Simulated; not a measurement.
# Fe2O6Sr2, PBE +U: a self-consistent calculation at fixed positions

Program: an electronic-structure code (development build), plane waves with its own PAW datasets. The cell is a known structure type with other elements put in, at an estimated volume. It was generated, and needn't be a real material.

## Input

Lengths are in Å, energies in eV and positions fractional. Keys for the starting density, mixing and convergence are left out.

```yaml
crystal:
  lattice:
    - [3.89862583, 0.0, 0.0]
    - [0.0, 3.89862583, 0.0]
    - [0.0, 0.0, 7.79725166]
  atoms:
    - { symbol: Fe, position: [0.0, 0.0, 0.0], spin: 4.0 }
    - { symbol: Fe, position: [0.0, 0.0, 0.5], spin: 4.0 }
    - { symbol: O, position: [0.5, 0.0, 0.0] }
    - { symbol: O, position: [0.5, 0.0, 0.5] }
    - { symbol: O, position: [0.0, 0.5, 0.0] }
    - { symbol: O, position: [0.0, 0.5, 0.5] }
    - { symbol: O, position: [0.0, 0.0, 0.25] }
    - { symbol: O, position: [0.0, 0.0, 0.75] }
    - { symbol: Sr, position: [0.5, 0.5, 0.25] }
    - { symbol: Sr, position: [0.5, 0.5, 0.75] }
kpoints:
  mp_grid: { grid: [5, 5, 3], shift: [0.5, 0.5, 0.5] }
magnetization:
  spin_polarized: true
scf:
  occupations: { method: fermi_dirac }
hamiltonian:
  pseudopotentials: { kind: paw }
  xc: pbe
  hubbard:
    projectors: all-electron-ortho-atomic
    sites: [{ species: Fe, l: d, u_eff: 2.83 }]
basis:
  ecutwfc: 420
```

## Result

- Free energy: -19455.4199 eV per cell, -1945.5420 eV per atom (its zero depends on the PAW datasets)
- Energy extrapolated to zero smearing: -19455.3988 eV per cell
- Valence electrons: 88
- k-points at the start of the run: 12
- Spin: collinear
- Total spin moment of the cell: about 8.1 μB

Electrons near each atom are the smooth valence density's integral over a sphere (radii in Å: Fe 1.40, O 0.95, Sr 1.40). The spheres may overlap, only waves up to 11 Å⁻¹ are summed, and the values aren't ionic charges. The spin moments are the program's own, from other spheres that don't overlap.

| Atom | Electrons | Spin moment, μB |
|---|---|---|
| Fe 1 | 16.33 | 3.34 |
| Fe 2 | 16.33 | 3.34 |
| O 3 | 5.66 | 0.11 |
| O 4 | 5.66 | 0.11 |
| O 5 | 5.66 | 0.11 |
| O 6 | 5.66 | 0.11 |
| O 7 | 5.66 | 0.10 |
| O 8 | 5.66 | 0.10 |
| Sr 9 | 8.05 | 0.01 |
| Sr 10 | 8.05 | 0.01 |

Long-wave Fourier components of the smooth valence density, as its integral over the cell times exp(-iG·r), in electrons:

| h k l | d, Å | Re | Im |
|---|---|---|---|
| 0 0 2 | 3.899 | 23.3 | 0.00 |
| 0 1 0 | 3.899 | 23.3 | 0.00 |
| 1 0 0 | 3.899 | 23.3 | 0.00 |
| 0 1 2 | 2.757 | 21.0 | 0.00 |
| 0 1 -2 | 2.757 | 21.0 | 0.00 |
| 1 0 2 | 2.757 | 21.0 | 0.00 |
| 1 0 -2 | 2.757 | 21.0 | 0.00 |
| 1 1 0 | 2.757 | 21.0 | 0.00 |
| 1 -1 0 | 2.757 | 21.0 | 0.00 |
| 1 1 2 | 2.251 | -8.59 | 0.00 |
| 1 1 -2 | 2.251 | -8.59 | 0.00 |
| 1 -1 2 | 2.251 | -8.59 | 0.00 |
| 1 -1 -2 | 2.251 | -8.59 | 0.00 |
| 0 0 4 | 1.949 | 37.9 | 0.00 |

This state isn't known to be the ground state.
